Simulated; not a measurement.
# Lu6MoSb2, PBE: a self-consistent calculation at fixed positions

Program: an electronic-structure code (development build), plane waves with its own PAW datasets. The cell is disordered. It was generated, and needn't be a real material.

## Input

Lengths are in Å, energies in eV and positions fractional. Keys for the starting density, mixing and convergence are left out.

```yaml
crystal:
  lattice:
    - [6.618408, -1.015684, -1.527293]
    - [-0.299493, 5.603243, -0.083844]
    - [0.010617, 0.772228, 6.528522]
  atoms:
    - { symbol: Lu, position: [0.216785, 0.11918, 0.594672] }
    - { symbol: Lu, position: [0.408205, 0.656483, 0.464139] }
    - { symbol: Lu, position: [0.616383, 0.400898, 0.889244] }
    - { symbol: Mo, position: [0.769675, 0.097708, 0.646987] }
    - { symbol: Lu, position: [0.003899, 0.81427, 0.988391] }
    - { symbol: Lu, position: [0.705591, 0.972724, 0.211421] }
    - { symbol: Lu, position: [0.950757, 0.593648, 0.501269] }
    - { symbol: Sb, position: [0.348051, 0.722931, 0.873513] }
    - { symbol: Sb, position: [0.069226, 0.34168, 0.183894] }
kpoints:
  mp_grid: { grid: [3, 4, 3], shift: [0.5, 0.5, 0.5] }
magnetization:
  spin_polarized: false
scf:
  occupations: { method: fermi_dirac }
  lower_state_search: "off"
hamiltonian:
  pseudopotentials: { kind: paw }
  xc: pbe
basis:
  ecutwfc: 420
```

## Result

- Free energy: -106317.5080 eV per cell, -11813.0564 eV per atom (its zero depends on the PAW datasets)
- Energy extrapolated to zero smearing: -106317.3501 eV per cell
- Valence electrons: 194
- k-points at the start of the run: 18
- Spin: not polarised

Electrons near each atom are the smooth valence density's integral over a sphere (radii in Å: Lu 1.40, Mo 1.40, Sb 1.40). The spheres may overlap, only waves up to 11 Å⁻¹ are summed, and the values aren't ionic charges.

| Atom | Electrons |
|---|---|
| Lu 1 | 22.99 |
| Lu 2 | 22.99 |
| Lu 3 | 23.00 |
| Mo 4 | 12.45 |
| Lu 5 | 23.02 |
| Lu 6 | 23.02 |
| Lu 7 | 22.94 |
| Sb 8 | 13.36 |
| Sb 9 | 13.31 |

Long-wave Fourier components of the smooth valence density, as its integral over the cell times exp(-iG·r), in electrons:

| h k l | d, Å | Re | Im |
|---|---|---|---|
| 1 0 0 | 6.567 | 12.8 | 4.64 |
| 0 0 1 | 6.376 | -11.0 | 9.09 |
| 0 1 0 | 5.494 | -1.35 | 21.7 |
| 1 0 -1 | 5.186 | -13.7 | 32.3 |
| 1 -1 0 | 4.638 | -0.69 | 2.95 |
| 0 1 1 | 4.289 | 15.7 | -5.99 |
| 1 -1 -1 | 4.184 | -36.1 | -25.0 |
| 1 0 1 | 4.138 | 12.7 | 11.5 |
| 0 1 -1 | 4.046 | -2.33 | 9.26 |
| 1 1 0 | 3.888 | 15.2 | 11.0 |
| 1 1 -1 | 3.460 | 11.7 | -4.57 |
| 1 -1 1 | 3.429 | 43.7 | -10.7 |
| 2 0 0 | 3.283 | 5.02 | -4.96 |
| 2 0 -1 | 3.225 | 17.3 | -27.3 |

This state isn't known to be the ground state.
